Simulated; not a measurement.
# Ce2Cd2Ge2, a composed functional: a self-consistent calculation at fixed positions

Program: an electronic-structure code (development build), plane waves with its own PAW datasets. The cell is a known structure type with other elements put in, at an estimated volume. It was generated, and needn't be a real material.

## Input

Lengths are in Å, energies in eV and positions fractional. Keys for the starting density, mixing and convergence are left out.

```yaml
crystal:
  lattice:
    - [2.334927, 4.04421, 0.0]
    - [-2.334927, 4.04421, 0.0]
    - [0.0, 0.0, 7.924016]
  atoms:
    - { symbol: Ce, position: [0.0, 0.0, 0.25] }
    - { symbol: Ce, position: [0.0, 0.0, 0.75] }
    - { symbol: Cd, position: [0.3333, 0.3334, 0.0052] }
    - { symbol: Cd, position: [0.6666, 0.6667, 0.5052] }
    - { symbol: Ge, position: [0.3333, 0.3334, 0.4547] }
    - { symbol: Ge, position: [0.6666, 0.6667, 0.9547] }
kpoints:
  mp_grid: { grid: [3, 3, 1], shift: [0, 0, 0] }
magnetization:
  spin_polarized: false
scf:
  occupations: { method: cold, width: 0.0343 }
hamiltonian:
  pseudopotentials: { kind: paw }
  xc: { exchange: pbe, correlation: pbe, exx: { coeff: 0.271 } }
basis:
  ecutwfc: 420
```

## Result

The hybrid ran on the mesh above. Its free energy and density were then corrected to a 5×5×3 mesh, by adding the change that a PBE run showed between the two meshes.

- Free energy: -38264.2671 eV per cell, -6377.3779 eV per atom (its zero depends on the PAW datasets)
- Valence electrons: 92
- Spin: not polarised

Electrons near each atom are the smooth valence density's integral over a sphere (radii in Å: Ce 1.40, Cd 1.40, Ge 1.40). The spheres may overlap, only waves up to 11 Å⁻¹ are summed, and the values aren't ionic charges.

| Atom | Electrons |
|---|---|
| Ce 1 | 9.24 |
| Ce 2 | 9.24 |
| Cd 3 | 18.86 |
| Cd 4 | 18.86 |
| Ge 5 | 12.92 |
| Ge 6 | 12.92 |

Long-wave Fourier components of the smooth valence density, as the integral over the cell of the density times exp(-iG·r), in electrons:

| h k l | d, Å | Re | Im |
|---|---|---|---|
| 0 1 0 | 4.044 | -13.6 | 0.01 |
| 1 0 0 | 4.044 | -13.6 | -0.01 |
| 1 1 0 | 4.044 | -13.6 | 0.00 |
| 0 0 2 | 3.962 | 36.8 | 10.0 |
| 0 1 1 | 3.602 | -5.98 | -8.21 |
| 0 1 -1 | 3.602 | 5.99 | -8.21 |
| 1 0 1 | 3.602 | -5.97 | -8.22 |
| 1 0 -1 | 3.602 | 5.97 | -8.21 |
| 1 1 1 | 3.602 | 6.04 | 8.21 |
| 1 1 -1 | 3.602 | -6.04 | 8.21 |
| 0 1 2 | 2.830 | -28.7 | -4.13 |
| 0 1 -2 | 2.830 | -28.6 | 4.15 |
| 1 0 2 | 2.830 | -28.6 | -4.17 |
| 1 0 -2 | 2.830 | -28.7 | 4.15 |

This state isn't known to be the ground state. Spin polarisation was switched off, and a magnetic state may lie much lower.
